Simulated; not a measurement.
# Br2C6K2Sb2, RPBE: a self-consistent calculation at fixed positions

Program: an electronic-structure code (development build), plane waves with its own PAW datasets. The cell is a known structure type with other elements put in, then strained and with its atoms displaced. It was generated, and needn't be a real material.

## Input

Lengths are in Å, energies in eV and positions fractional. Keys for the starting density, mixing and convergence are left out.

```yaml
crystal:
  lattice:
    - [7.181649, -0.052299, -0.029371]
    - [-1.007871, 4.032203, 0.010074]
    - [-2.842354, -2.213012, 7.464297]
  atoms:
    - { symbol: Br, position: [0.76778, 0.450139, 0.065064] }
    - { symbol: Br, position: [0.220028, 0.568555, 0.925734] }
    - { symbol: C, position: [0.440143, 0.406409, 0.315885] }
    - { symbol: C, position: [0.565703, 0.617456, 0.666458] }
    - { symbol: K, position: [0.684568, 0.008943, 0.338593] }
    - { symbol: K, position: [0.329297, 0.000708, 0.676368] }
    - { symbol: Sb, position: [0.170933, 0.308527, 0.214063] }
    - { symbol: Sb, position: [0.849553, 0.703592, 0.823671] }
    - { symbol: C, position: [0.139659, 0.317084, 0.446897] }
    - { symbol: C, position: [0.884737, 0.665132, 0.598995] }
    - { symbol: C, position: [0.201228, 0.741237, 0.294259] }
    - { symbol: C, position: [0.758852, 0.215228, 0.690332] }
kpoints:
  mp_grid: { grid: [3, 5, 3], shift: [0.5, 0.5, 0.0] }
magnetization:
  spin_polarized: false
scf:
  occupations: { method: gaussian, width: 0.1423 }
  lower_state_search: "off"
hamiltonian:
  pseudopotentials: { kind: paw }
  xc: rpbe
basis:
  ecutwfc: 420
```

## Result

- Free energy: -23130.1153 eV per cell, -1927.5096 eV per atom (its zero depends on the PAW datasets)
- Energy extrapolated to zero smearing: -23130.0889 eV per cell
- Valence electrons: 86
- k-points at the start of the run: 23
- Spin: not polarised

Electrons near each atom are the smooth valence density's integral over a sphere (radii in Å: Br 1.40, C 1.06, K 1.40, Sb 1.40). The spheres may overlap, only waves up to 11 Å⁻¹ are summed, and the values aren't ionic charges.

| Atom | Electrons |
|---|---|
| Br 1 | 6.19 |
| Br 2 | 6.17 |
| C 3 | 3.73 |
| C 4 | 3.45 |
| K 5 | 7.94 |
| K 6 | 7.95 |
| Sb 7 | 14.50 |
| Sb 8 | 13.97 |
| C 9 | 3.32 |
| C 10 | 3.40 |
| C 11 | 3.73 |
| C 12 | 3.46 |

Long-wave Fourier components of the smooth valence density, as the integral over the cell of the density times exp(-iG·r), in electrons:

| h k l | d, Å | Re | Im |
|---|---|---|---|
| 0 0 1 | 7.456 | 0.04 | 0.23 |
| 1 0 0 | 6.353 | 8.32 | -0.67 |
| 1 0 -1 | 6.252 | 22.6 | 1.19 |
| 1 0 1 | 4.084 | -6.48 | 1.88 |
| 1 0 -2 | 4.004 | 5.54 | 0.81 |
| 1 -1 0 | 3.932 | 5.23 | -0.57 |
| 0 1 -1 | 3.912 | 9.13 | 1.43 |
| 0 1 0 | 3.857 | -8.82 | 0.64 |
| 0 0 2 | 3.728 | -21.2 | 2.96 |
| 1 -1 1 | 3.536 | 21.6 | -4.77 |
| 2 0 -1 | 3.477 | 18.8 | 0.17 |
| 1 -1 -1 | 3.423 | -18.6 | -1.29 |
| 2 0 0 | 3.176 | -21.6 | -0.12 |
| 0 1 -2 | 3.171 | 5.70 | 1.54 |

This state isn't known to be the ground state.
